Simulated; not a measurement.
# Mg4Pd4Eu4, PBE: a self-consistent calculation at fixed positions

Program: an electronic-structure code (development build), plane waves with its own PAW datasets. The cell is strained, with displaced atoms. It was generated, and needn't be a real material.

## Input

Lengths are in Å, energies in eV and positions fractional. Keys for the starting density, mixing and convergence are left out.

```yaml
crystal:
  lattice:
    - [7.537656, 0.076886, 0.013464]
    - [0.044904, 4.503541, 0.326992]
    - [0.015472, 0.643385, 8.341999]
  atoms:
    - { symbol: Mg, position: [0.113187, 0.238643, 0.079838] }
    - { symbol: Mg, position: [0.336445, 0.755052, 0.558807] }
    - { symbol: Mg, position: [0.630366, 0.237248, 0.448566] }
    - { symbol: Mg, position: [0.873877, 0.737191, 0.937849] }
    - { symbol: Pd, position: [0.286446, 0.254397, 0.401053] }
    - { symbol: Pd, position: [0.233857, 0.743795, 0.872742] }
    - { symbol: Pd, position: [0.756896, 0.281763, 0.145366] }
    - { symbol: Pd, position: [0.726819, 0.752189, 0.620501] }
    - { symbol: Eu, position: [0.050119, 0.254005, 0.677636] }
    - { symbol: Eu, position: [0.490972, 0.779724, 0.166143] }
    - { symbol: Eu, position: [0.519981, 0.239684, 0.828347] }
    - { symbol: Eu, position: [0.987481, 0.741124, 0.335598] }
kpoints:
  mp_grid: { grid: [3, 4, 2], shift: [0.5, 0.0, 0.0] }
magnetization:
  spin_polarized: false
scf:
  occupations: { method: fermi_dirac }
  lower_state_search: "off"
hamiltonian:
  pseudopotentials: { kind: paw }
  xc: pbe
basis:
  ecutwfc: 420
```

## Result

- Free energy: -70632.2950 eV per cell, -5886.0246 eV per atom (its zero depends on the PAW datasets)
- Energy extrapolated to zero smearing: -70630.5333 eV per cell
- Valence electrons: 180
- k-points at the start of the run: 14
- Spin: not polarised

Electrons near each atom are the smooth valence density's integral over a sphere (radii in Å: Mg 1.40, Pd 1.40, Eu 1.40). The spheres may overlap, only waves up to 11 Å⁻¹ are summed, and the values aren't ionic charges.

| Atom | Electrons |
|---|---|
| Mg 1 | 8.98 |
| Mg 2 | 9.16 |
| Mg 3 | 9.11 |
| Mg 4 | 9.01 |
| Pd 5 | 17.33 |
| Pd 6 | 17.28 |
| Pd 7 | 17.30 |
| Pd 8 | 17.24 |
| Eu 9 | 14.77 |
| Eu 10 | 14.73 |
| Eu 11 | 14.73 |
| Eu 12 | 14.74 |

Long-wave Fourier components of the smooth valence density, as its integral over the cell times exp(-iG·r), in electrons:

| h k l | d, Å | Re | Im |
|---|---|---|---|
| 0 0 1 | 8.274 | -4.32 | 0.86 |
| 1 0 0 | 7.537 | -2.05 | -2.77 |
| 1 0 1 | 5.575 | 7.42 | 3.65 |
| 1 0 -1 | 5.568 | -5.20 | 2.96 |
| 0 1 0 | 4.464 | -0.68 | 0.11 |
| 0 1 1 | 4.199 | -10.4 | 3.13 |
| 0 0 2 | 4.137 | -2.04 | -1.34 |
| 1 1 0 | 3.875 | -5.07 | 1.21 |
| 1 -1 0 | 3.808 | -3.99 | -5.60 |
| 2 0 0 | 3.768 | -12.2 | -6.79 |
| 0 1 -1 | 3.705 | 8.83 | 1.78 |
| 1 1 1 | 3.699 | 16.2 | -7.83 |
| 1 -1 -1 | 3.638 | -17.7 | -3.75 |
| 1 0 2 | 3.628 | 28.8 | -4.23 |

This state isn't known to be the ground state.
